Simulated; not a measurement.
# In2Bi4Se8Br2, LDA: a self-consistent calculation at fixed positions

Program: an electronic-structure code (development build), plane waves with its own PAW datasets. The cell is strained, with displaced atoms. It was generated, and needn't be a real material.

## Input

Lengths are in Å, energies in eV and positions fractional. Keys for the starting density, mixing and convergence are left out.

```yaml
crystal:
  lattice:
    - [0.005273, 3.934768, -0.06179]
    - [10.0777, -1.954034, 0.379181]
    - [-4.970494, 2.119624, -10.595671]
  atoms:
    - { symbol: In, position: [0.874774, 0.097011, 0.42475] }
    - { symbol: In, position: [0.149873, 0.904371, 0.56629] }
    - { symbol: Bi, position: [0.228176, 0.308914, 0.914921] }
    - { symbol: Bi, position: [0.778889, 0.704166, 0.081317] }
    - { symbol: Bi, position: [0.551621, 0.315623, 0.229941] }
    - { symbol: Bi, position: [0.487964, 0.665435, 0.761612] }
    - { symbol: Se, position: [0.26905, 0.895432, 0.342883] }
    - { symbol: Se, position: [0.708001, 0.098284, 0.669372] }
    - { symbol: Se, position: [0.614169, 0.174188, 0.985195] }
    - { symbol: Se, position: [0.378983, 0.832029, 0.019593] }
    - { symbol: Se, position: [0.207914, 0.508441, 0.152465] }
    - { symbol: Se, position: [0.80691, 0.490381, 0.843334] }
    - { symbol: Se, position: [0.951313, 0.141647, 0.233551] }
    - { symbol: Se, position: [0.054914, 0.866828, 0.785598] }
    - { symbol: Br, position: [0.39764, 0.325068, 0.528349] }
    - { symbol: Br, position: [0.578858, 0.66241, 0.472715] }
kpoints:
  mp_grid: { grid: [5, 2, 2], shift: [0.5, 0.0, 0.0] }
magnetization:
  spin_polarized: false
scf:
  occupations: { method: fermi_dirac, width: 0.1446 }
  lower_state_search: "off"
hamiltonian:
  pseudopotentials: { kind: paw }
  xc: lda
basis:
  ecutwfc: 420
```

## Result

- Free energy: -107717.4666 eV per cell, -6732.3417 eV per atom (its zero depends on the PAW datasets)
- Energy extrapolated to zero smearing: -107717.4545 eV per cell
- Valence electrons: 228
- k-points at the start of the run: 12
- Spin: not polarised

Electrons near each atom are the smooth valence density's integral over a sphere (radii in Å: In 1.40, Bi 1.40, Se 1.40, Br 1.40). The spheres may overlap, only waves up to 11 Å⁻¹ are summed, and the values aren't ionic charges.

| Atom | Electrons |
|---|---|
| In 1 | 11.52 |
| In 2 | 11.48 |
| Bi 3 | 12.83 |
| Bi 4 | 12.87 |
| Bi 5 | 12.87 |
| Bi 6 | 12.76 |
| Se 7 | 15.07 |
| Se 8 | 15.02 |
| Se 9 | 15.12 |
| Se 10 | 15.12 |
| Se 11 | 15.02 |
| Se 12 | 15.04 |
| Se 13 | 15.16 |
| Se 14 | 14.98 |
| Br 15 | 6.06 |
| Br 16 | 6.02 |

Long-wave Fourier components of the smooth valence density, as the integral over the cell of the density times exp(-iG·r), in electrons:

| h k l | d, Å | Re | Im |
|---|---|---|---|
| 0 0 1 | 10.383 | 29.2 | -0.12 |
| 0 1 -1 | 9.172 | -14.5 | 1.72 |
| 0 1 0 | 8.971 | 20.6 | -1.12 |
| 0 1 -2 | 5.783 | 1.80 | 0.76 |
| 0 1 1 | 5.633 | -46.1 | -1.50 |
| 0 0 2 | 5.191 | -9.93 | 2.75 |
| 0 2 -1 | 5.041 | -19.7 | -2.04 |
| 0 2 -2 | 4.586 | -0.07 | 3.63 |
| 0 2 0 | 4.486 | -12.0 | 0.72 |
| 0 1 -3 | 3.879 | -3.06 | -0.88 |
| 1 -1 1 | 3.855 | 2.99 | 0.20 |
| 1 0 0 | 3.837 | -3.05 | -0.66 |
| 0 1 2 | 3.803 | 12.1 | 4.93 |
| 1 0 1 | 3.745 | -24.9 | -0.73 |

This state isn't known to be the ground state.
